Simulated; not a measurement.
# LaBi2O4I, a composed functional: a self-consistent calculation at fixed positions

Program: an electronic-structure code (development build), plane waves with its own PAW datasets. The cell is a slab in vacuum. It was generated, and needn't be a real material.

## Input

Lengths are in Å, energies in eV and positions fractional. Keys for the starting density, mixing and convergence are left out.

```yaml
crystal:
  lattice:
    - [10.322752, 0.0, 0.0]
    - [-0.001255, 3.95403, 0.0]
    - [0.0, 0.0, 20.09895587]
  atoms:
    - { symbol: La, position: [0.136756, 0.010878, 0.57709246] }
    - { symbol: Bi, position: [0.837628, 0.463876, 0.53205229] }
    - { symbol: Bi, position: [0.291016, 0.494689, 0.43884513] }
    - { symbol: O, position: [0.858596, 0.484239, 0.42290754] }
    - { symbol: O, position: [0.926492, 0.016461, 0.51585202] }
    - { symbol: O, position: [0.259273, 0.480836, 0.54717859] }
    - { symbol: O, position: [0.200141, 0.011396, 0.46344412] }
    - { symbol: I, position: [0.55535, 0.977698, 0.48161484] }
kpoints:
  mp_grid: { grid: [2, 5, 1], shift: [0.0, 0.0, 0.0] }
magnetization:
  spin_polarized: false
scf:
  occupations: { method: fermi_dirac }
  lower_state_search: "off"
hamiltonian:
  pseudopotentials: { kind: paw }
  xc: { exchange: r2scan, correlation: pbe }
efield:
  axis: 3
  dipole_correction: true
basis:
  ecutwfc: 500
```

## Result

- Free energy: -40881.5750 eV per cell, -5110.1969 eV per atom (its zero depends on the PAW datasets)
- Energy extrapolated to zero smearing: -40881.5080 eV per cell
- Valence electrons: 82
- k-points at the start of the run: 6
- Spin: not polarised

Electrons near each atom are the smooth valence density's integral over a sphere (radii in Å: La 1.40, Bi 1.40, O 0.95, I 1.40). The spheres may overlap, only waves up to 11 Å⁻¹ are summed, and the values aren't ionic charges.

| Atom | Electrons |
|---|---|
| La 1 | 8.19 |
| Bi 2 | 12.80 |
| Bi 3 | 12.57 |
| O 4 | 5.37 |
| O 5 | 5.68 |
| O 6 | 5.67 |
| O 7 | 5.68 |
| I 8 | 15.06 |

Long-wave Fourier components of the smooth valence density, as the integral over the cell of the density times exp(-iG·r), in electrons:

| h k l | d, Å | Re | Im |
|---|---|---|---|
| 0 0 1 | 20.099 | -77.0 | -1.52 |
| 1 0 0 | 10.323 | 5.41 | -7.38 |
| 0 0 2 | 10.050 | 63.6 | 3.02 |
| 1 0 1 | 9.182 | -5.20 | 11.4 |
| 1 0 -1 | 9.182 | -3.45 | 0.57 |
| 1 0 2 | 7.201 | 3.74 | -12.1 |
| 1 0 -2 | 7.201 | -0.66 | 7.44 |
| 0 0 3 | 6.700 | -45.4 | -4.19 |
| 1 0 3 | 5.620 | -2.23 | 9.93 |
| 1 0 -3 | 5.620 | 5.98 | -14.9 |
| 2 0 0 | 5.161 | -13.1 | 7.16 |
| 0 0 4 | 5.025 | 26.6 | 4.60 |
| 2 0 1 | 4.999 | 15.1 | -5.56 |
| 2 0 -1 | 4.999 | 8.29 | -7.97 |

This state isn't known to be the ground state.
